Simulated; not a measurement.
# Hf2Sb4, PBE: a self-consistent calculation at fixed positions

Program: an electronic-structure code (development build), plane waves with its own PAW datasets. The cell is a known structure type with other elements put in, then strained and with its atoms displaced. It was generated, and needn't be a real material.

## Input

Lengths are in Å, energies in eV and positions fractional. Keys for the starting density, mixing and convergence are left out.

```yaml
crystal:
  lattice:
    - [3.695795, 0.01407, -0.033309]
    - [0.01407, 3.768219, -0.022511]
    - [-0.08831, -0.059682, 9.748654]
  atoms:
    - { symbol: Hf, position: [0.008255, 0.491748, 0.228899] }
    - { symbol: Hf, position: [0.50932, 0.984673, 0.797441] }
    - { symbol: Sb, position: [0.030803, 0.992195, 0.993904] }
    - { symbol: Sb, position: [0.474486, 0.48618, 0.984676] }
    - { symbol: Sb, position: [0.96642, 0.490077, 0.645408] }
    - { symbol: Sb, position: [0.549246, 0.967097, 0.366464] }
kpoints:
  mp_grid: { grid: [5, 5, 2], shift: [0.0, 0.5, 0.0] }
magnetization:
  spin_polarized: false
scf:
  occupations: { method: methfessel_paxton, width: 0.1987 }
  lower_state_search: "off"
hamiltonian:
  pseudopotentials: { kind: paw }
  xc: pbe
basis:
  ecutwfc: 420
```

## Result

- Free energy: -57378.0679 eV per cell, -9563.0113 eV per atom (its zero depends on the PAW datasets)
- Energy extrapolated to zero smearing: -57378.0679 eV per cell
- Valence electrons: 112
- k-points at the start of the run: 26
- Spin: not polarised

Electrons near each atom are the smooth valence density's integral over a sphere (radii in Å: Hf 1.40, Sb 1.40). The spheres may overlap, only waves up to 11 Å⁻¹ are summed, and the values aren't ionic charges.

| Atom | Electrons |
|---|---|
| Hf 1 | 23.99 |
| Hf 2 | 24.40 |
| Sb 3 | 13.85 |
| Sb 4 | 13.86 |
| Sb 5 | 13.12 |
| Sb 6 | 13.19 |

Long-wave Fourier components of the smooth valence density, as its integral over the cell times exp(-iG·r), in electrons:

| h k l | d, Å | Re | Im |
|---|---|---|---|
| 0 0 1 | 9.747 | 20.6 | 1.71 |
| 0 0 2 | 4.873 | -20.0 | 10.1 |
| 0 1 0 | 3.768 | -0.12 | 2.00 |
| 1 0 0 | 3.695 | 0.08 | 1.85 |
| 0 1 -1 | 3.529 | 3.36 | -22.2 |
| 0 1 1 | 3.500 | 2.09 | 20.2 |
| 1 0 -1 | 3.476 | -1.54 | 16.1 |
| 1 0 1 | 3.435 | -3.91 | -29.1 |
| 0 0 3 | 3.249 | 13.3 | 7.39 |
| 0 1 -2 | 2.998 | 7.32 | -31.5 |
| 1 0 -2 | 2.970 | -2.25 | 28.1 |
| 0 1 2 | 2.964 | 0.46 | 29.4 |
| 1 0 2 | 2.919 | -4.81 | -35.4 |
| 1 1 0 | 2.648 | -31.5 | -1.12 |

This state isn't known to be the ground state.
